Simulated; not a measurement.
# Cr4O6, r2SCAN +U: a self-consistent calculation at fixed positions

Program: an electronic-structure code (development build), plane waves with its own PAW datasets. The cell is strained, with displaced atoms. It was generated, and needn't be a real material.

## Input

Lengths are in Å, energies in eV and positions fractional. Keys for the starting density, mixing and convergence are left out.

```yaml
crystal:
  lattice:
    - [5.36289196, 0.01006845, 0.00728031]
    - [3.0842721, 4.41686394, 0.04681046]
    - [3.08458419, 1.65334193, 4.1445824]
  atoms:
    - { symbol: Cr, position: [0.10381381, 0.08297979, 0.1156998], spin: 3.0 }
    - { symbol: Cr, position: [0.39055233, 0.38262455, 0.41687896], spin: 3.0 }
    - { symbol: Cr, position: [0.90124274, 0.9078058, 0.90457572], spin: -3.0 }
    - { symbol: Cr, position: [0.59319793, 0.61695231, 0.59031274], spin: -3.0 }
    - { symbol: O, position: [0.68770964, 0.79310887, 0.27556338] }
    - { symbol: O, position: [0.24496832, 0.70518647, 0.81748053] }
    - { symbol: O, position: [0.78809983, 0.23570796, 0.7103755] }
    - { symbol: O, position: [0.29211958, 0.22763336, 0.74791216] }
    - { symbol: O, position: [0.74502587, 0.31870089, 0.19944369] }
    - { symbol: O, position: [0.18889212, 0.77001946, 0.29465408] }
kpoints:
  mp_grid: { grid: [5, 5, 5], shift: [0.5, 0.5, 0.0] }
magnetization:
  spin_polarized: true
scf:
  occupations: { method: cold, width: 0.1346 }
hamiltonian:
  pseudopotentials: { kind: paw }
  xc: r2scan
  hubbard:
    projectors: all-electron-ortho-atomic
    sites: [{ species: Cr, l: d, u: 7.1, j: 0.66 }]
basis:
  ecutwfc: 500
```

## Result

- Free energy: -16890.5659 eV per cell, -1689.0566 eV per atom (its zero depends on the PAW datasets)
- Energy extrapolated to zero smearing: -16890.5659 eV per cell
- Valence electrons: 92
- k-points at the start of the run: 63
- Spin: collinear
- Total spin moment of the cell: about 0.0 μB

Electrons near each atom are the smooth valence density's integral over a sphere (radii in Å: Cr 1.40, O 0.95). The spheres may overlap, only waves up to 11 Å⁻¹ are summed, and the values aren't ionic charges. The spin moments are the program's own, from other spheres that don't overlap.

| Atom | Electrons | Spin moment, μB |
|---|---|---|
| Cr 1 | 18.89 | -1.27 |
| Cr 2 | 18.35 | 1.39 |
| Cr 3 | 18.76 | 1.39 |
| Cr 4 | 18.85 | -1.30 |
| O 5 | 6.91 | 0.00 |
| O 6 | 6.58 | 0.00 |
| O 7 | 6.64 | 0.00 |
| O 8 | 6.75 | 0.00 |
| O 9 | 6.38 | 0.01 |
| O 10 | 6.94 | 0.01 |

Long-wave Fourier components of the smooth valence density, as its integral over the cell times exp(-iG·r), in electrons:

| h k l | d, Å | Re | Im |
|---|---|---|---|
| 1 1 1 | 4.565 | 0.58 | 0.52 |
| 0 0 1 | 4.124 | -1.26 | -0.72 |
| 1 0 0 | 4.106 | -0.10 | -1.11 |
| 0 1 0 | 4.083 | 1.98 | 0.57 |
| 0 1 1 | 3.681 | 22.2 | -0.77 |
| 1 1 0 | 3.626 | 21.2 | 0.41 |
| 1 0 1 | 3.622 | 22.6 | -1.10 |
| 1 1 2 | 2.697 | -35.0 | 1.24 |
| 1 2 1 | 2.675 | -35.8 | 2.50 |
| 2 1 1 | 2.665 | -35.5 | -1.60 |
| 1 0 -1 | 2.500 | 25.1 | 0.98 |
| 1 -1 0 | 2.480 | 25.0 | -0.46 |
| 0 1 -1 | 2.471 | 22.7 | 1.72 |
| 1 2 2 | 2.329 | -1.37 | 1.06 |

This state isn't known to be the ground state.
